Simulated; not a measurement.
# I4Y4O16Bi8, a composed functional: a self-consistent calculation at fixed positions

Program: an electronic-structure code (development build), plane waves with its own PAW datasets. The cell is a slab in vacuum. It was generated, and needn't be a real material.

## Input

Lengths are in Å, energies in eV and positions fractional. Keys for the starting density, mixing and convergence are left out.

```yaml
crystal:
  lattice:
    - [4.090162, 0.0, 0.0]
    - [0.000598, 4.051206, 0.0]
    - [0.0, 0.0, 46.471439]
  atoms:
    - { symbol: I, position: [0.02586, 0.029491, 0.181178] }
    - { symbol: I, position: [0.938284, 0.899686, 0.382883] }
    - { symbol: I, position: [0.9463, 0.864722, 0.592086] }
    - { symbol: I, position: [0.807844, 0.752464, 0.789458] }
    - { symbol: "Y", position: [0.945994, 0.964554, 0.079028] }
    - { symbol: "Y", position: [0.005497, 0.864082, 0.28823] }
    - { symbol: "Y", position: [0.91945, 0.830126, 0.48662] }
    - { symbol: "Y", position: [0.816252, 0.80212, 0.692276] }
    - { symbol: O, position: [0.531446, 0.964889, 0.051002] }
    - { symbol: O, position: [0.434888, 0.911928, 0.253165] }
    - { symbol: O, position: [0.354944, 0.84958, 0.457872] }
    - { symbol: O, position: [0.300388, 0.795018, 0.664622] }
    - { symbol: O, position: [0.951286, 0.535313, 0.048815] }
    - { symbol: O, position: [0.000179, 0.43551, 0.250129] }
    - { symbol: O, position: [0.910982, 0.36607, 0.450317] }
    - { symbol: O, position: [0.809317, 0.264547, 0.657307] }
    - { symbol: O, position: [0.493892, 0.019559, 0.104458] }
    - { symbol: O, position: [0.475058, 0.908512, 0.314571] }
    - { symbol: O, position: [0.368323, 0.785483, 0.518757] }
    - { symbol: O, position: [0.334471, 0.762201, 0.724559] }
    - { symbol: O, position: [0.97218, 0.451711, 0.105577] }
    - { symbol: O, position: [0.962477, 0.441389, 0.313916] }
    - { symbol: O, position: [0.997767, 0.371029, 0.518915] }
    - { symbol: O, position: [0.834523, 0.308599, 0.734458] }
    - { symbol: Bi, position: [0.492693, 0.48101, 0.02104] }
    - { symbol: Bi, position: [0.409308, 0.406842, 0.226245] }
    - { symbol: Bi, position: [0.415061, 0.337745, 0.432105] }
    - { symbol: Bi, position: [0.353167, 0.295628, 0.637828] }
    - { symbol: Bi, position: [0.475838, 0.438939, 0.13293] }
    - { symbol: Bi, position: [0.457913, 0.393196, 0.336876] }
    - { symbol: Bi, position: [0.385587, 0.355312, 0.541617] }
    - { symbol: Bi, position: [0.357031, 0.260347, 0.746507] }
kpoints:
  mp_grid: { grid: [5, 5, 1], shift: [0.0, 0.5, 0.0] }
magnetization:
  spin_polarized: false
scf:
  occupations: { method: gaussian, width: 0.1072 }
  lower_state_search: "off"
hamiltonian:
  pseudopotentials: { kind: paw }
  xc: { exchange: { b88: 0.81, slater: 0.19 }, correlation: vwn5 }
basis:
  ecutwfc: 420
```

## Result

- Free energy: -154513.6755 eV per cell, -4828.5524 eV per atom (its zero depends on the PAW datasets)
- Energy extrapolated to zero smearing: -154513.6621 eV per cell
- Valence electrons: 328
- k-points at the start of the run: 13
- Spin: not polarised

Electrons near each atom are the smooth valence density's integral over a sphere (radii in Å: I 1.40, Y 1.40, O 0.95, Bi 1.40). The spheres may overlap, only waves up to 11 Å⁻¹ are summed, and the values aren't ionic charges.

| Atom | Electrons |
|---|---|
| I 1 | 15.19 |
| I 2 | 15.17 |
| I 3 | 15.18 |
| I 4 | 15.07 |
| Y 5 | 8.99 |
| Y 6 | 8.88 |
| Y 7 | 8.72 |
| Y 8 | 8.65 |
| O 9 | 5.61 |
| O 10 | 5.60 |
| O 11 | 5.66 |
| O 12 | 5.64 |
| O 13 | 5.60 |
| O 14 | 5.68 |
| O 15 | 5.67 |
| O 16 | 5.69 |
| O 17 | 5.68 |
| O 18 | 5.70 |
| O 19 | 5.71 |
| O 20 | 5.66 |
| O 21 | 5.64 |
| O 22 | 5.72 |
| O 23 | 5.78 |
| O 24 | 5.70 |
| Bi 25 | 12.57 |
| Bi 26 | 12.79 |
| Bi 27 | 12.67 |
| Bi 28 | 12.71 |
| Bi 29 | 12.62 |
| Bi 30 | 12.67 |
| Bi 31 | 13.04 |
| Bi 32 | 12.83 |

Long-wave Fourier components of the smooth valence density, as the integral over the cell of the density times exp(-iG·r), in electrons:

| h k l | d, Å | Re | Im |
|---|---|---|---|
| 0 0 1 | 46.471 | -57.3 | -38.2 |
| 0 0 2 | 23.236 | -24.0 | -53.9 |
| 0 0 3 | 15.491 | 12.2 | -46.7 |
| 0 0 4 | 11.618 | 22.6 | -20.1 |
| 0 0 5 | 9.294 | -7.97 | -4.89 |
| 0 0 6 | 7.745 | -8.82 | 1.33 |
| 0 0 7 | 6.639 | -15.6 | -17.5 |
| 0 0 8 | 5.809 | 2.88 | -14.3 |
| 0 0 9 | 5.163 | 21.3 | 6.16 |
| 0 0 10 | 4.647 | -12.4 | -25.4 |
| 0 0 11 | 4.225 | 0.49 | -1.85 |
| 1 0 0 | 4.090 | -0.74 | -11.0 |
| 1 0 1 | 4.074 | -24.1 | 15.0 |
| 1 0 -1 | 4.074 | 0.61 | 15.5 |

This state isn't known to be the ground state.
